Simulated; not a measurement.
# ErO, PBE0: a self-consistent calculation at fixed positions

Program: an electronic-structure code (development build), plane waves with its own PAW datasets. The cell is a known structure type with other elements put in, at an estimated volume. It was generated, and needn't be a real material.

## Input

Lengths are in Å, energies in eV and positions fractional. Keys for the starting density, mixing and convergence are left out.

```yaml
crystal:
  lattice:
    - [0.0, 2.587857, 2.587857]
    - [2.587857, 0.0, 2.587857]
    - [2.587857, 2.587857, 0.0]
  atoms:
    - { symbol: Er, position: [0.0, 0.0, 0.0] }
    - { symbol: O, position: [0.25, 0.25, 0.25] }
kpoints:
  mp_grid: { grid: [4, 4, 4], shift: [0, 0, 0] }
magnetization:
  spin_polarized: false
scf:
  occupations: { method: fermi_dirac }
hamiltonian:
  pseudopotentials: { kind: paw }
  xc: pbe0
basis:
  ecutwfc: 420
```

## Result

The hybrid ran on the mesh above. Its free energy and density were then corrected to a 6×6×6 mesh, by adding the change that a PBE run showed between the two meshes.

- Free energy: -12652.5398 eV per cell, -6326.2699 eV per atom (its zero depends on the PAW datasets)
- Valence electrons: 28
- Spin: not polarised

Electrons near each atom are the smooth valence density's integral over a sphere (radii in Å: Er 1.40, O 0.95). The spheres may overlap, only waves up to 11 Å⁻¹ are summed, and the values aren't ionic charges.

| Atom | Electrons |
|---|---|
| Er 1 | 20.26 |
| O 2 | 5.76 |

Long-wave Fourier components of the smooth valence density, as its integral over the cell times exp(-iG·r), in electrons:

| h k l | d, Å | Re | Im |
|---|---|---|---|
| 0 0 1 | 2.988 | 14.6 | -4.63 |
| 0 1 0 | 2.988 | 14.6 | -4.63 |
| 1 0 0 | 2.988 | 14.6 | -4.60 |
| 1 1 1 | 2.988 | 14.6 | 4.63 |
| 0 1 1 | 2.588 | 9.14 | -0.01 |
| 1 0 1 | 2.588 | 9.14 | 0.01 |
| 1 1 0 | 2.588 | 9.14 | 0.01 |
| 0 1 -1 | 1.830 | 11.9 | 0.00 |
| 1 0 -1 | 1.830 | 11.9 | 0.01 |
| 1 1 2 | 1.830 | 11.9 | 0.00 |
| 1 2 1 | 1.830 | 11.9 | 0.00 |
| 1 -1 0 | 1.830 | 11.9 | 0.01 |
| 2 1 1 | 1.830 | 11.9 | 0.01 |
| 0 1 2 | 1.560 | 7.24 | 1.93 |

This state isn't known to be the ground state.
